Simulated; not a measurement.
# Rb2Al2F8, PBE: a self-consistent calculation at fixed positions

Program: an electronic-structure code (development build), plane waves with its own PAW datasets. The cell is a slab in vacuum. It was generated, and needn't be a real material.

## Input

Lengths are in Å, energies in eV and positions fractional. Keys for the starting density, mixing and convergence are left out.

```yaml
crystal:
  lattice:
    - [4.983058, 0.0, 0.0]
    - [0.109545, 6.204148, 0.0]
    - [0.0, 0.0, 18.28448925]
  atoms:
    - { symbol: Rb, position: [0.557121, 0.529422, 0.61101101] }
    - { symbol: Rb, position: [0.018143, 0.456912, 0.46193527] }
    - { symbol: Al, position: [0.991142, 0.019435, 0.60757124] }
    - { symbol: Al, position: [0.481666, 0.98907, 0.46090636] }
    - { symbol: F, position: [0.196705, 0.021125, 0.40438141] }
    - { symbol: F, position: [0.33012, 0.01128, 0.53989267] }
    - { symbol: F, position: [0.813718, 0.017471, 0.52096061] }
    - { symbol: F, position: [0.694392, 0.018132, 0.38898899] }
    - { symbol: F, position: [0.97722, 0.275648, 0.60564256] }
    - { symbol: F, position: [0.527805, 0.737512, 0.46911874] }
    - { symbol: F, position: [0.949839, 0.735565, 0.59391636] }
    - { symbol: F, position: [0.477355, 0.296935, 0.47468953] }
kpoints:
  mp_grid: { grid: [4, 3, 1], shift: [0.5, 0.5, 0.0] }
magnetization:
  spin_polarized: false
scf:
  occupations: { method: fermi_dirac }
hamiltonian:
  pseudopotentials: { kind: paw }
  xc: pbe
basis:
  ecutwfc: 420
efield:
  axis: 3
  dipole_correction: true
```

## Result

- Free energy: -14085.6748 eV per cell, -1173.8062 eV per atom (its zero depends on the PAW datasets)
- Energy extrapolated to zero smearing: -14085.5802 eV per cell
- Valence electrons: 80
- k-points at the start of the run: 6
- Spin: not polarised

Electrons near each atom are the smooth valence density's integral over a sphere (radii in Å: Rb 1.40, Al 1.40, F 0.96). The spheres may overlap, only waves up to 11 Å⁻¹ are summed, and the values aren't ionic charges.

| Atom | Electrons |
|---|---|
| Rb 1 | 7.50 |
| Rb 2 | 7.47 |
| Al 3 | 4.09 |
| Al 4 | 6.32 |
| F 5 | 6.67 |
| F 6 | 6.82 |
| F 7 | 6.79 |
| F 8 | 6.67 |
| F 9 | 6.80 |
| F 10 | 6.84 |
| F 11 | 6.74 |
| F 12 | 6.74 |

Long-wave Fourier components of the smooth valence density, as its integral over the cell times exp(-iG·r), in electrons:

| h k l | d, Å | Re | Im |
|---|---|---|---|
| 0 0 1 | 18.285 | -70.0 | 4.31 |
| 0 0 2 | 9.142 | 44.8 | -5.40 |
| 0 1 0 | 6.204 | 12.1 | -3.23 |
| 0 0 3 | 6.095 | -16.2 | 2.63 |
| 0 1 1 | 5.875 | -12.1 | -5.55 |
| 0 1 -1 | 5.875 | -9.56 | 11.2 |
| 0 1 2 | 5.134 | 9.65 | 9.42 |
| 0 1 -2 | 5.134 | 5.29 | -13.1 |
| 1 0 0 | 4.982 | -0.67 | 4.89 |
| 1 0 1 | 4.807 | -0.51 | 1.74 |
| 1 0 -1 | 4.807 | 3.94 | -8.85 |
| 0 0 4 | 4.571 | -4.70 | 2.09 |
| 1 0 2 | 4.375 | -0.82 | -8.36 |
| 1 0 -2 | 4.375 | -8.11 | 9.25 |

This state isn't known to be the ground state.
